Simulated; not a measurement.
# K5O10Pr5, PBE: a self-consistent calculation at fixed positions

Program: an electronic-structure code (development build), plane waves with its own PAW datasets. The cell is a slab in vacuum. It was generated, and needn't be a real material.

## Input

Lengths are in Å, energies in eV and positions fractional. Keys for the starting density, mixing and convergence are left out.

```yaml
crystal:
  lattice:
    - [3.641161, 0.0, 0.0]
    - [-1.622399, -8.333582, 0.0]
    - [0.0, 0.0, 20.872109]
  atoms:
    - { symbol: K, position: [0.738889, 0.166084, 0.083128] }
    - { symbol: K, position: [0.351059, 0.408012, 0.204401] }
    - { symbol: K, position: [0.952601, 0.643695, 0.330067] }
    - { symbol: K, position: [0.528426, 0.875595, 0.457918] }
    - { symbol: K, position: [0.15003, 0.113136, 0.57699] }
    - { symbol: O, position: [0.902204, 0.515021, 0.104104] }
    - { symbol: O, position: [0.496997, 0.74329, 0.221901] }
    - { symbol: O, position: [0.108512, 0.000497, 0.349457] }
    - { symbol: O, position: [0.690591, 0.22936, 0.470413] }
    - { symbol: O, position: [0.307291, 0.47913, 0.593704] }
    - { symbol: O, position: [0.577121, 0.803876, 0.070435] }
    - { symbol: O, position: [0.173518, 0.044454, 0.187747] }
    - { symbol: O, position: [0.77233, 0.297573, 0.312547] }
    - { symbol: O, position: [0.353991, 0.533343, 0.433882] }
    - { symbol: O, position: [0.961609, 0.756946, 0.557034] }
    - { symbol: Pr, position: [0.464095, 0.543716, 0.019703] }
    - { symbol: Pr, position: [0.048467, 0.785467, 0.150676] }
    - { symbol: Pr, position: [0.625275, 0.019465, 0.264783] }
    - { symbol: Pr, position: [0.225493, 0.267095, 0.390562] }
    - { symbol: Pr, position: [0.84035, 0.510514, 0.511417] }
kpoints:
  mp_grid: { grid: [5, 2, 1], shift: [0.0, 0.0, 0.0] }
magnetization:
  spin_polarized: false
scf:
  occupations: { method: fermi_dirac }
  lower_state_search: "off"
hamiltonian:
  pseudopotentials: { kind: paw }
  xc: pbe
basis:
  ecutwfc: 420
```

## Result

- Free energy: -48052.7109 eV per cell, -2402.6355 eV per atom (its zero depends on the PAW datasets)
- Energy extrapolated to zero smearing: -48051.6667 eV per cell
- Valence electrons: 170
- k-points at the start of the run: 6
- Spin: not polarised

Electrons near each atom are the smooth valence density's integral over a sphere (radii in Å: K 1.40, O 0.95, Pr 1.40). The spheres may overlap, only waves up to 11 Å⁻¹ are summed, and the values aren't ionic charges.

| Atom | Electrons |
|---|---|
| K 1 | 7.84 |
| K 2 | 7.85 |
| K 3 | 7.85 |
| K 4 | 7.85 |
| K 5 | 7.80 |
| O 6 | 5.56 |
| O 7 | 5.62 |
| O 8 | 5.57 |
| O 9 | 5.57 |
| O 10 | 5.40 |
| O 11 | 5.56 |
| O 12 | 5.63 |
| O 13 | 5.58 |
| O 14 | 5.60 |
| O 15 | 5.44 |
| Pr 16 | 10.41 |
| Pr 17 | 10.51 |
| Pr 18 | 10.44 |
| Pr 19 | 10.43 |
| Pr 20 | 10.39 |

Long-wave Fourier components of the smooth valence density, as the integral over the cell of the density times exp(-iG·r), in electrons:

| h k l | d, Å | Re | Im |
|---|---|---|---|
| 0 0 1 | 20.872 | -28.4 | -76.5 |
| 0 0 2 | 10.436 | 20.6 | -19.2 |
| 0 1 0 | 8.334 | -10.6 | 3.02 |
| 0 1 1 | 7.739 | 2.65 | 5.60 |
| 0 1 -1 | 7.739 | -1.28 | 22.1 |
| 0 0 3 | 6.957 | -13.7 | -5.04 |
| 0 1 2 | 6.512 | -7.81 | 3.81 |
| 0 1 -2 | 6.512 | -38.5 | -1.81 |
| 0 1 3 | 5.341 | -4.01 | -2.90 |
| 0 1 -3 | 5.341 | 0.16 | -17.4 |
| 0 0 4 | 5.218 | 1.47 | -16.2 |
| 0 1 4 | 4.423 | -5.36 | 7.76 |
| 0 1 -4 | 4.423 | -4.52 | 3.20 |
| 0 0 5 | 4.174 | 5.05 | 0.09 |

This state isn't known to be the ground state. Spin polarisation was switched off, and a magnetic state may lie much lower.
